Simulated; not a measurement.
# Pb6Sr4, PBE0: a self-consistent calculation at fixed positions

Program: an electronic-structure code (development build), plane waves with its own PAW datasets. The cell is strained, with displaced atoms. It was generated, and needn't be a real material.

## Input

Lengths are in Å, energies in eV and positions fractional. Keys for the starting density, mixing and convergence are left out.

```yaml
crystal:
  lattice:
    - [8.238588, -0.021587, -0.046547]
    - [-0.021587, 8.106509, 0.041373]
    - [-0.027165, 0.024145, 4.690555]
  atoms:
    - { symbol: Pb, position: [0.375902, 0.863701, 0.493408] }
    - { symbol: Pb, position: [0.133312, 0.372138, 0.506508] }
    - { symbol: Pb, position: [0.621641, 0.1314, 0.499098] }
    - { symbol: Pb, position: [0.86564, 0.627091, 0.505415] }
    - { symbol: Pb, position: [0.99506, 0.996961, 0.514844] }
    - { symbol: Pb, position: [0.498756, 0.502921, 0.492202] }
    - { symbol: Sr, position: [0.168513, 0.674928, 0.005547] }
    - { symbol: Sr, position: [0.326921, 0.176967, 0.001052] }
    - { symbol: Sr, position: [0.818038, 0.330786, 0.010527] }
    - { symbol: Sr, position: [0.668947, 0.826508, 0.018358] }
kpoints:
  mp_grid: { grid: [1, 1, 3], shift: [0, 0, 0] }
magnetization:
  spin_polarized: false
scf:
  occupations: { method: fermi_dirac }
hamiltonian:
  pseudopotentials: { kind: paw }
  xc: pbe0
basis:
  ecutwfc: 420
```

## Result

The hybrid ran on the mesh above. Its free energy and density were then corrected to a 3×3×4 mesh, by adding the change that a PBE run showed between the two meshes.

- Free energy: -85632.8443 eV per cell, -8563.2844 eV per atom (its zero depends on the PAW datasets)
- Valence electrons: 124
- k-points at the start of the run: 2
- Spin: not polarised

Electrons near each atom are the smooth valence density's integral over a sphere (radii in Å: Pb 1.40, Sr 1.40). The spheres may overlap, only waves up to 11 Å⁻¹ are summed, and the values aren't ionic charges.

| Atom | Electrons |
|---|---|
| Pb 1 | 12.20 |
| Pb 2 | 12.19 |
| Pb 3 | 12.20 |
| Pb 4 | 12.20 |
| Pb 5 | 12.01 |
| Pb 6 | 12.04 |
| Sr 7 | 8.05 |
| Sr 8 | 8.05 |
| Sr 9 | 8.05 |
| Sr 10 | 8.06 |

Long-wave Fourier components of the smooth valence density, as its integral over the cell times exp(-iG·r), in electrons:

| h k l | d, Å | Re | Im |
|---|---|---|---|
| 1 0 0 | 8.238 | -1.67 | 0.44 |
| 0 1 0 | 8.106 | -1.07 | 0.75 |
| 1 -1 0 | 5.793 | -5.06 | -0.10 |
| 1 1 0 | 5.763 | -5.74 | 0.54 |
| 0 0 1 | 4.690 | -35.9 | -0.76 |
| 2 0 0 | 4.119 | 3.71 | -0.06 |
| 1 0 -1 | 4.096 | 0.17 | -2.34 |
| 0 1 1 | 4.078 | 1.11 | -0.02 |
| 1 0 1 | 4.056 | 1.28 | 2.23 |
| 0 2 0 | 4.053 | 2.39 | 0.36 |
| 0 1 -1 | 4.042 | -0.38 | -1.00 |
| 2 -1 0 | 3.680 | 12.2 | -0.78 |
| 1 -1 -1 | 3.673 | -6.57 | -2.12 |
| 2 1 0 | 3.664 | -7.97 | 1.06 |

This state isn't known to be the ground state.
